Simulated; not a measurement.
# Ir2Sb2, r2SCAN +U: a self-consistent calculation at fixed positions

Program: an electronic-structure code (development build), plane waves with its own PAW datasets. The cell is a known structure type with other elements put in, at an estimated volume. It was generated, and needn't be a real material.

## Input

Lengths are in Å, energies in eV and positions fractional. Keys for the starting density, mixing and convergence are left out.

```yaml
crystal:
  lattice:
    - [2.84774731, 2.84774731, 0.0]
    - [-2.84774731, 2.84774731, 0.0]
    - [0.0, 0.0, 5.69549462]
  atoms:
    - { symbol: Ir, position: [0.0, 0.0, 0.0], spin: 4.0 }
    - { symbol: Ir, position: [0.5, 0.5, 0.5], spin: -4.0 }
    - { symbol: Sb, position: [0.0, 0.0, 0.5] }
    - { symbol: Sb, position: [0.5, 0.5, 0.0] }
kpoints:
  mp_grid: { grid: [5, 5, 3], shift: [0.0, 0.0, 0.5] }
magnetization:
  spin_polarized: true
scf:
  occupations: { method: fermi_dirac }
hamiltonian:
  pseudopotentials: { kind: paw }
  xc: r2scan
  hubbard:
    projectors: all-electron-ortho-atomic
    sites: [{ species: Ir, l: d, u_eff: 2.4 }]
basis:
  ecutwfc: 500
```

## Result

- Free energy: -36891.2218 eV per cell, -9222.8055 eV per atom (its zero depends on the PAW datasets)
- Energy extrapolated to zero smearing: -36891.1950 eV per cell
- Valence electrons: 64
- k-points at the start of the run: 12
- Spin: collinear
- Total spin moment of the cell: about 0.0 μB

Electrons near each atom are the smooth valence density's integral over a sphere (radii in Å: Ir 1.40, Sb 1.40). The spheres may overlap, only waves up to 11 Å⁻¹ are summed, and the values aren't ionic charges. The spin moments are the program's own, from other spheres that don't overlap.

| Atom | Electrons | Spin moment, μB |
|---|---|---|
| Ir 1 | 15.85 | 0.39 |
| Ir 2 | 15.85 | -0.39 |
| Sb 3 | 13.00 | 0.00 |
| Sb 4 | 13.00 | 0.00 |

Long-wave Fourier components of the smooth valence density, as the integral over the cell of the density times exp(-iG·r), in electrons:

| h k l | d, Å | Re | Im |
|---|---|---|---|
| 0 1 1 | 3.288 | 2.87 | 0.00 |
| 0 1 -1 | 3.288 | 2.87 | 0.00 |
| 1 0 1 | 3.288 | 2.87 | 0.00 |
| 1 0 -1 | 3.288 | 2.87 | 0.00 |
| 0 0 2 | 2.848 | 35.7 | 0.00 |
| 1 1 0 | 2.848 | 35.7 | 0.00 |
| 1 -1 0 | 2.848 | 35.7 | 0.00 |
| 0 2 0 | 2.014 | 23.4 | 0.00 |
| 1 1 2 | 2.014 | 23.4 | 0.00 |
| 1 1 -2 | 2.014 | 23.4 | 0.00 |
| 1 -1 2 | 2.014 | 23.4 | 0.00 |
| 1 -1 -2 | 2.014 | 23.4 | 0.00 |
| 2 0 0 | 2.014 | 23.4 | 0.00 |
| 0 1 3 | 1.717 | -1.37 | 0.00 |

This state isn't known to be the ground state.
